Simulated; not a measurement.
# Cu2Cr4S8, r2SCAN: a self-consistent calculation at fixed positions

Program: an electronic-structure code (development build), plane waves with its own PAW datasets. The cell is a known structure type with other elements put in, then strained and with its atoms displaced. It was generated, and needn't be a real material.

## Input

Lengths are in Å, energies in eV and positions fractional. Keys for the starting density, mixing and convergence are left out.

```yaml
crystal:
  lattice:
    - [-0.02539, 4.894366, 4.891645]
    - [4.934296, -0.013513, 4.879769]
    - [4.941675, 4.889869, -0.020893]
  atoms:
    - { symbol: Cu, position: [0.116884, 0.115857, 0.126028] }
    - { symbol: Cu, position: [0.866853, 0.888595, 0.868597] }
    - { symbol: Cr, position: [0.494807, 0.493912, 0.509846] }
    - { symbol: Cr, position: [0.97646, 0.509216, 0.490975] }
    - { symbol: Cr, position: [0.503023, 0.510061, 0.993177] }
    - { symbol: Cr, position: [0.521077, 0.987423, 0.485288] }
    - { symbol: S, position: [0.244206, 0.259893, 0.257675] }
    - { symbol: S, position: [0.292144, 0.749649, 0.730842] }
    - { symbol: S, position: [0.269367, 0.253486, 0.703711] }
    - { symbol: S, position: [0.739021, 0.277873, 0.731659] }
    - { symbol: S, position: [0.721474, 0.258791, 0.246532] }
    - { symbol: S, position: [0.762095, 0.718124, 0.739846] }
    - { symbol: S, position: [0.231769, 0.72877, 0.25818] }
    - { symbol: S, position: [0.724313, 0.754319, 0.284482] }
kpoints:
  mp_grid: { grid: [3, 3, 3], shift: [0.5, 0.5, 0.5] }
magnetization:
  spin_polarized: false
scf:
  occupations: { method: fermi_dirac }
  lower_state_search: "off"
hamiltonian:
  pseudopotentials: { kind: paw }
  xc: r2scan
basis:
  ecutwfc: 500
```

## Result

- Free energy: -34045.2846 eV per cell, -2431.8060 eV per atom (its zero depends on the PAW datasets)
- Energy extrapolated to zero smearing: -34044.9794 eV per cell
- Valence electrons: 142
- k-points at the start of the run: 14
- Spin: not polarised

Electrons near each atom are the smooth valence density's integral over a sphere (radii in Å: Cu 1.40, Cr 1.40, S 1.32). The spheres may overlap, only waves up to 11 Å⁻¹ are summed, and the values aren't ionic charges.

| Atom | Electrons |
|---|---|
| Cu 1 | 18.76 |
| Cu 2 | 18.64 |
| Cr 3 | 13.50 |
| Cr 4 | 13.73 |
| Cr 5 | 13.53 |
| Cr 6 | 13.73 |
| S 7 | 5.40 |
| S 8 | 5.49 |
| S 9 | 5.43 |
| S 10 | 5.55 |
| S 11 | 5.51 |
| S 12 | 5.52 |
| S 13 | 5.48 |
| S 14 | 5.61 |

Long-wave Fourier components of the smooth valence density, as the integral over the cell of the density times exp(-iG·r), in electrons:

| h k l | d, Å | Re | Im |
|---|---|---|---|
| 1 0 0 | 5.691 | -2.56 | 4.53 |
| 0 0 1 | 5.684 | -4.51 | -0.30 |
| 0 1 0 | 5.673 | -1.05 | 1.53 |
| 1 1 1 | 5.652 | 5.48 | 0.60 |
| 0 1 1 | 4.951 | 1.70 | -2.92 |
| 1 0 1 | 4.899 | -0.70 | -3.78 |
| 1 1 0 | 4.896 | 2.16 | -0.84 |
| 1 0 -1 | 3.493 | 31.3 | 0.49 |
| 1 -1 0 | 3.489 | 31.2 | 1.56 |
| 1 1 2 | 3.476 | -30.9 | -6.63 |
| 1 2 1 | 3.470 | -30.9 | 2.04 |
| 0 1 -1 | 3.466 | 30.9 | 0.63 |
| 2 1 1 | 3.460 | -31.2 | 0.12 |
| 1 -1 -1 | 2.987 | 37.6 | -0.94 |

This state isn't known to be the ground state. Spin polarisation was switched off, and a magnetic state may lie much lower.
